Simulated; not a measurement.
# Cs2Zn8As6, PBEsol: a self-consistent calculation at fixed positions

Program: an electronic-structure code (development build), plane waves with its own PAW datasets. The cell is a slab in vacuum. It was generated, and needn't be a real material.

## Input

Lengths are in Å, energies in eV and positions fractional. Keys for the starting density, mixing and convergence are left out.

```yaml
crystal:
  lattice:
    - [10.354522, 0.0, 0.0]
    - [0.024021, -4.177796, 0.0]
    - [0.0, 0.0, 24.90785587]
  atoms:
    - { symbol: Cs, position: [0.502384, 0.004201, 0.37248018] }
    - { symbol: Cs, position: [0.500827, 0.940268, 0.54074436] }
    - { symbol: Zn, position: [0.848201, 0.986892, 0.45574835] }
    - { symbol: Zn, position: [0.851087, 0.946954, 0.62803095] }
    - { symbol: Zn, position: [0.84567, 0.475351, 0.37221429] }
    - { symbol: Zn, position: [0.850994, 0.461585, 0.54580481] }
    - { symbol: Zn, position: [0.160811, 0.983177, 0.45701325] }
    - { symbol: Zn, position: [0.164163, 0.944805, 0.62915817] }
    - { symbol: Zn, position: [0.15167, 0.476132, 0.37200778] }
    - { symbol: Zn, position: [0.163075, 0.459177, 0.54275787] }
    - { symbol: As, position: [0.709849, 0.486135, 0.45978054] }
    - { symbol: As, position: [0.717283, 0.442573, 0.62969597] }
    - { symbol: As, position: [0.28651, 0.478161, 0.45721288] }
    - { symbol: As, position: [0.297035, 0.437618, 0.62906008] }
    - { symbol: As, position: [0.006728, 0.986366, 0.37030404] }
    - { symbol: As, position: [0.998928, 0.967083, 0.54299364] }
kpoints:
  mp_grid: { grid: [2, 4, 1], shift: [0.0, 0.5, 0.0] }
magnetization:
  spin_polarized: false
scf:
  occupations: { method: fermi_dirac }
hamiltonian:
  pseudopotentials: { kind: paw }
  xc: pbesol
basis:
  ecutwfc: 420
efield:
  axis: 3
  dipole_correction: true
```

## Result

- Free energy: -66297.3064 eV per cell, -4143.5816 eV per atom (its zero depends on the PAW datasets)
- Energy extrapolated to zero smearing: -66297.2587 eV per cell
- Valence electrons: 204
- k-points at the start of the run: 4
- Spin: not polarised

Electrons near each atom are the smooth valence density's integral over a sphere (radii in Å: Cs 1.40, Zn 1.40, As 1.40). The spheres may overlap, only waves up to 11 Å⁻¹ are summed, and the values aren't ionic charges.

| Atom | Electrons |
|---|---|
| Cs 1 | 6.69 |
| Cs 2 | 6.70 |
| Zn 3 | 11.24 |
| Zn 4 | 11.17 |
| Zn 5 | 11.08 |
| Zn 6 | 11.29 |
| Zn 7 | 11.30 |
| Zn 8 | 11.13 |
| Zn 9 | 11.16 |
| Zn 10 | 11.25 |
| As 11 | 14.08 |
| As 12 | 13.95 |
| As 13 | 14.16 |
| As 14 | 13.95 |
| As 15 | 14.07 |
| As 16 | 14.20 |

Long-wave Fourier components of the smooth valence density, as its integral over the cell times exp(-iG·r), in electrons:

| h k l | d, Å | Re | Im |
|---|---|---|---|
| 0 0 1 | 24.908 | -167 | 3.25 |
| 0 0 2 | 12.454 | 80.3 | -3.48 |
| 1 0 0 | 10.354 | 50.5 | -1.52 |
| 1 0 1 | 9.561 | -41.8 | -5.51 |
| 1 0 -1 | 9.561 | -41.1 | 8.07 |
| 0 0 3 | 8.303 | 6.02 | -0.48 |
| 1 0 2 | 7.962 | 20.3 | 6.38 |
| 1 0 -2 | 7.962 | 19.0 | -7.75 |
| 1 0 3 | 6.477 | 1.82 | 1.19 |
| 1 0 -3 | 6.477 | 3.20 | -0.95 |
| 0 0 4 | 6.227 | -47.3 | 7.01 |
| 1 0 4 | 5.336 | -13.1 | -13.6 |
| 1 0 -4 | 5.336 | -14.2 | 13.8 |
| 2 0 0 | 5.177 | -39.1 | 2.17 |

This state isn't known to be the ground state.
